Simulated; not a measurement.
# Pt2S2NaNbBr3, PBEsol: a self-consistent calculation at fixed positions

Program: an electronic-structure code (development build), plane waves with its own PAW datasets. The cell is a stack of two films. It was generated, and needn't be a real material.

## Input

Lengths are in Å, energies in eV and positions fractional. Keys for the starting density, mixing and convergence are left out.

```yaml
crystal:
  lattice:
    - [5.150083, 0.04174, -0.212523]
    - [0.040381, 4.751371, 0.083749]
    - [-0.400047, 0.162955, 9.455516]
  atoms:
    - { symbol: Pt, position: [0.503156, 0.3315, 0.052801] }
    - { symbol: Pt, position: [0.963304, 0.352534, 0.067106] }
    - { symbol: S, position: [0.764736, 0.772597, 0.15901] }
    - { symbol: S, position: [0.190292, 0.266459, 0.292082] }
    - { symbol: Na, position: [0.120899, 0.055426, 0.841148] }
    - { symbol: Nb, position: [0.64013, 0.492877, 0.529992] }
    - { symbol: Br, position: [0.622866, 0.495602, 0.838069] }
    - { symbol: Br, position: [0.156347, 0.538125, 0.538139] }
    - { symbol: Br, position: [0.686983, 0.038532, 0.555498] }
kpoints:
  mp_grid: { grid: [4, 4, 2], shift: [0.0, 0.0, 0.5] }
magnetization:
  spin_polarized: false
scf:
  occupations: { method: fermi_dirac }
  lower_state_search: "off"
hamiltonian:
  pseudopotentials: { kind: paw }
  xc: pbesol
basis:
  ecutwfc: 420
```

## Result

- Free energy: -40715.2014 eV per cell, -4523.9113 eV per atom (its zero depends on the PAW datasets)
- Energy extrapolated to zero smearing: -40715.0664 eV per cell
- Valence electrons: 91
- k-points at the start of the run: 16
- Spin: not polarised

Electrons near each atom are the smooth valence density's integral over a sphere (radii in Å: Pt 1.40, S 1.32, Na 1.40, Nb 1.40, Br 1.40). The spheres may overlap, only waves up to 11 Å⁻¹ are summed, and the values aren't ionic charges.

| Atom | Electrons |
|---|---|
| Pt 1 | 17.09 |
| Pt 2 | 17.08 |
| S 3 | 5.00 |
| S 4 | 5.09 |
| Na 5 | 8.20 |
| Nb 6 | 11.50 |
| Br 7 | 6.29 |
| Br 8 | 6.19 |
| Br 9 | 6.46 |

Long-wave Fourier components of the smooth valence density, as its integral over the cell times exp(-iG·r), in electrons:

| h k l | d, Å | Re | Im |
|---|---|---|---|
| 0 0 1 | 9.426 | 17.3 | -4.07 |
| 1 0 0 | 5.136 | -1.90 | 10.3 |
| 0 1 0 | 4.749 | -23.0 | -27.4 |
| 0 0 2 | 4.713 | 27.2 | -19.0 |
| 1 0 -1 | 4.678 | 4.58 | 0.31 |
| 1 0 1 | 4.359 | 5.95 | -4.17 |
| 0 1 1 | 4.303 | -9.51 | -13.2 |
| 0 1 -1 | 4.181 | 3.31 | -25.4 |
| 1 0 -2 | 3.627 | -20.0 | 6.69 |
| 1 1 0 | 3.520 | 4.40 | -8.22 |
| 1 -1 0 | 3.454 | 11.1 | -7.52 |
| 0 1 2 | 3.407 | -25.1 | 1.05 |
| 1 0 2 | 3.336 | 3.92 | 12.5 |
| 1 -1 -1 | 3.334 | -2.63 | -8.42 |

This state isn't known to be the ground state.
